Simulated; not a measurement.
# KCdO6N3Hg, a composed functional: a self-consistent calculation at fixed positions

Program: an electronic-structure code (development build), plane waves with its own PAW datasets. The cell is a crystal's, with a point defect. It was generated, and needn't be a real material.

## Input

Lengths are in Å, energies in eV and positions fractional. Keys for the starting density, mixing and convergence are left out.

```yaml
crystal:
  lattice:
    - [4.053748, 2.349709, 3.271289]
    - [-4.053126, 2.348552, 3.271345]
    - [-0.00069, -4.679732, 3.257978]
  atoms:
    - { symbol: K, position: [0.641822, 0.644274, 0.635864] }
    - { symbol: Cd, position: [0.111104, 0.113603, 0.111394] }
    - { symbol: O, position: [0.921211, 0.16543, 0.680706] }
    - { symbol: O, position: [0.676806, 0.925625, 0.163132] }
    - { symbol: O, position: [0.166863, 0.677601, 0.930369] }
    - { symbol: "N", position: [0.121204, 0.179691, 0.558013] }
    - { symbol: "N", position: [0.55445, 0.128241, 0.176365] }
    - { symbol: "N", position: [0.181918, 0.558661, 0.125857] }
    - { symbol: O, position: [0.322392, 0.165039, 0.690382] }
    - { symbol: O, position: [0.682612, 0.321107, 0.169639] }
    - { symbol: O, position: [0.165632, 0.678077, 0.318547] }
    - { symbol: Hg, position: [0.446585, 0.459958, 0.102653] }
kpoints:
  mp_grid: { grid: [3, 3, 3], shift: [0.0, 0.0, 0.0] }
magnetization:
  spin_polarized: false
scf:
  occupations: { method: gaussian, width: 0.2174 }
  lower_state_search: "off"
hamiltonian:
  pseudopotentials: { kind: paw }
  xc: { exchange: slater, correlation: lyp }
basis:
  ecutwfc: 420
```

## Result

- Free energy: -27321.3054 eV per cell, -2276.7754 eV per atom (its zero depends on the PAW datasets)
- Energy extrapolated to zero smearing: -27321.2004 eV per cell
- Valence electrons: 100
- k-points at the start of the run: 14
- Spin: not polarised

Electrons near each atom are the smooth valence density's integral over a sphere (radii in Å: K 1.40, Cd 1.40, O 0.95, N 1.02, Hg 1.40). The spheres may overlap, only waves up to 11 Å⁻¹ are summed, and the values aren't ionic charges.

| Atom | Electrons |
|---|---|
| K 1 | 7.77 |
| Cd 2 | 18.47 |
| O 3 | 5.67 |
| O 4 | 5.67 |
| O 5 | 5.81 |
| N 6 | 5.29 |
| N 7 | 5.64 |
| N 8 | 6.51 |
| O 9 | 5.64 |
| O 10 | 6.31 |
| O 11 | 5.84 |
| Hg 12 | 20.80 |

Long-wave Fourier components of the smooth valence density, as its integral over the cell times exp(-iG·r), in electrons:

| h k l | d, Å | Re | Im |
|---|---|---|---|
| 1 0 0 | 5.714 | -3.19 | -18.8 |
| 0 1 0 | 5.713 | -3.66 | -17.5 |
| 0 0 1 | 5.702 | 27.1 | -23.6 |
| 1 0 -1 | 4.057 | 1.15 | -16.6 |
| 0 1 -1 | 4.056 | 0.04 | -9.21 |
| 1 -1 0 | 4.053 | 23.9 | 5.28 |
| 1 1 0 | 4.027 | 16.3 | -1.17 |
| 0 1 1 | 4.015 | -9.35 | -3.78 |
| 1 0 1 | 4.015 | -10.3 | -5.94 |
| 1 1 -1 | 3.312 | 1.04 | 20.2 |
| 1 -1 -1 | 3.304 | 6.74 | 1.39 |
| 1 -1 1 | 3.303 | 8.27 | 0.54 |
| 1 1 1 | 3.267 | 25.0 | -1.05 |
| 2 0 0 | 2.857 | 1.34 | -23.8 |

This state isn't known to be the ground state.
